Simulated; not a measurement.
# PrPd3B, a composed functional: a self-consistent calculation at fixed positions

Program: an electronic-structure code (development build), plane waves with its own PAW datasets. The cell is a known structure type with other elements put in, at an estimated volume. It was generated, and needn't be a real material.

## Input

Lengths are in Å, energies in eV and positions fractional. Keys for the starting density, mixing and convergence are left out.

```yaml
crystal:
  lattice:
    - [4.185957, 0.0, 0.0]
    - [0.0, 4.185957, 0.0]
    - [0.0, 0.0, 4.185957]
  atoms:
    - { symbol: Pr, position: [0.0, 0.0, 0.0] }
    - { symbol: Pd, position: [0.0, 0.5, 0.5] }
    - { symbol: Pd, position: [0.5, 0.0, 0.5] }
    - { symbol: Pd, position: [0.5, 0.5, 0.0] }
    - { symbol: B, position: [0.5, 0.5, 0.5] }
kpoints:
  mp_grid: { grid: [3, 3, 3], shift: [0, 0, 0] }
magnetization:
  spin_polarized: false
scf:
  occupations: { method: fermi_dirac }
hamiltonian:
  pseudopotentials: { kind: paw }
  xc: { preset: r2scan0, exx: 0.196 }
basis:
  ecutwfc: 500
```

## Result

The hybrid ran on the mesh above. Its free energy and density were then corrected to a 4×4×4 mesh, by adding the change that an r2SCAN run showed between the two meshes.

- Free energy: -28059.3095 eV per cell, -5611.8619 eV per atom (its zero depends on the PAW datasets)
- Valence electrons: 70
- Spin: not polarised

Electrons near each atom are the smooth valence density's integral over a sphere (radii in Å: Pr 1.40, Pd 1.40, B 1.15). The spheres may overlap, only waves up to 11 Å⁻¹ are summed, and the values aren't ionic charges.

| Atom | Electrons |
|---|---|
| Pr 1 | 10.47 |
| Pd 2 | 17.76 |
| Pd 3 | 17.73 |
| Pd 4 | 17.73 |
| B 5 | 3.32 |

Long-wave Fourier components of the smooth valence density, as its integral over the cell times exp(-iG·r), in electrons:

| h k l | d, Å | Re | Im |
|---|---|---|---|
| 0 0 1 | 4.186 | -8.22 | 0.00 |
| 0 1 0 | 4.186 | -8.22 | 0.00 |
| 1 0 0 | 4.186 | -8.20 | 0.00 |
| 0 1 1 | 2.960 | -4.84 | 0.00 |
| 0 1 -1 | 2.960 | -4.84 | 0.00 |
| 1 0 1 | 2.960 | -4.83 | 0.00 |
| 1 0 -1 | 2.960 | -4.83 | 0.00 |
| 1 1 0 | 2.960 | -4.83 | 0.00 |
| 1 -1 0 | 2.960 | -4.83 | 0.00 |
| 1 1 1 | 2.417 | 31.4 | 0.00 |
| 1 1 -1 | 2.417 | 31.4 | 0.00 |
| 1 -1 1 | 2.417 | 31.4 | 0.00 |
| 1 -1 -1 | 2.417 | 31.4 | 0.00 |
| 0 0 2 | 2.093 | 27.0 | 0.00 |

This state isn't known to be the ground state.
